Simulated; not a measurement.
# Na4Mg2Pb2, PBE: a self-consistent calculation at fixed positions

Program: an electronic-structure code (development build), plane waves with its own PAW datasets. The cell is disordered. It was generated, and needn't be a real material.

## Input

Lengths are in Å, energies in eV and positions fractional. Keys for the starting density, mixing and convergence are left out.

```yaml
crystal:
  lattice:
    - [7.380695, -0.567123, -0.002538]
    - [-0.347921, 5.221618, -0.546392]
    - [0.37957, 1.621271, 6.408457]
  atoms:
    - { symbol: Na, position: [0.074725, 0.450253, 0.623645] }
    - { symbol: Na, position: [0.802614, 0.898586, 0.5901] }
    - { symbol: Na, position: [0.836911, 0.386989, 0.21098] }
    - { symbol: Na, position: [0.04401, 0.962314, 0.000289] }
    - { symbol: Mg, position: [0.245571, 0.014373, 0.408346] }
    - { symbol: Mg, position: [0.454131, 0.27697, 0.019264] }
    - { symbol: Pb, position: [0.402325, 0.80319, 0.802699] }
    - { symbol: Pb, position: [0.477071, 0.54122, 0.412816] }
kpoints:
  mp_grid: { grid: [3, 4, 3], shift: [0.0, 0.0, 0.5] }
magnetization:
  spin_polarized: false
scf:
  occupations: { method: fermi_dirac }
  lower_state_search: "off"
hamiltonian:
  pseudopotentials: { kind: paw }
  xc: pbe
basis:
  ecutwfc: 420
```

## Result

- Free energy: -33605.1332 eV per cell, -4200.6417 eV per atom (its zero depends on the PAW datasets)
- Energy extrapolated to zero smearing: -33605.0734 eV per cell
- Valence electrons: 84
- k-points at the start of the run: 19
- Spin: not polarised

Electrons near each atom are the smooth valence density's integral over a sphere (radii in Å: Na 1.40, Mg 1.40, Pb 1.40). The spheres may overlap, only waves up to 11 Å⁻¹ are summed, and the values aren't ionic charges.

| Atom | Electrons |
|---|---|
| Na 1 | 8.30 |
| Na 2 | 8.27 |
| Na 3 | 8.25 |
| Na 4 | 8.28 |
| Mg 5 | 8.85 |
| Mg 6 | 8.79 |
| Pb 7 | 12.06 |
| Pb 8 | 12.03 |

Long-wave Fourier components of the smooth valence density, as its integral over the cell times exp(-iG·r), in electrons:

| h k l | d, Å | Re | Im |
|---|---|---|---|
| 1 0 0 | 7.315 | -8.55 | -11.8 |
| 0 0 1 | 6.546 | -7.62 | 1.28 |
| 0 1 0 | 5.153 | 0.58 | 3.09 |
| 1 0 1 | 5.027 | 4.57 | 0.09 |
| 1 0 -1 | 4.741 | -5.74 | -0.56 |
| 1 -1 0 | 4.543 | 6.06 | -1.87 |
| 0 1 1 | 4.370 | -7.42 | -0.23 |
| 1 1 0 | 3.945 | 9.69 | -9.65 |
| 1 -1 -1 | 3.904 | 12.3 | -6.53 |
| 0 1 -1 | 3.789 | 20.1 | -14.7 |
| 2 0 0 | 3.657 | 11.6 | 15.7 |
| 1 1 1 | 3.616 | 0.02 | -5.57 |
| 1 -1 1 | 3.581 | -19.3 | -18.4 |
| 2 0 1 | 3.276 | 14.9 | 7.81 |

This state isn't known to be the ground state.
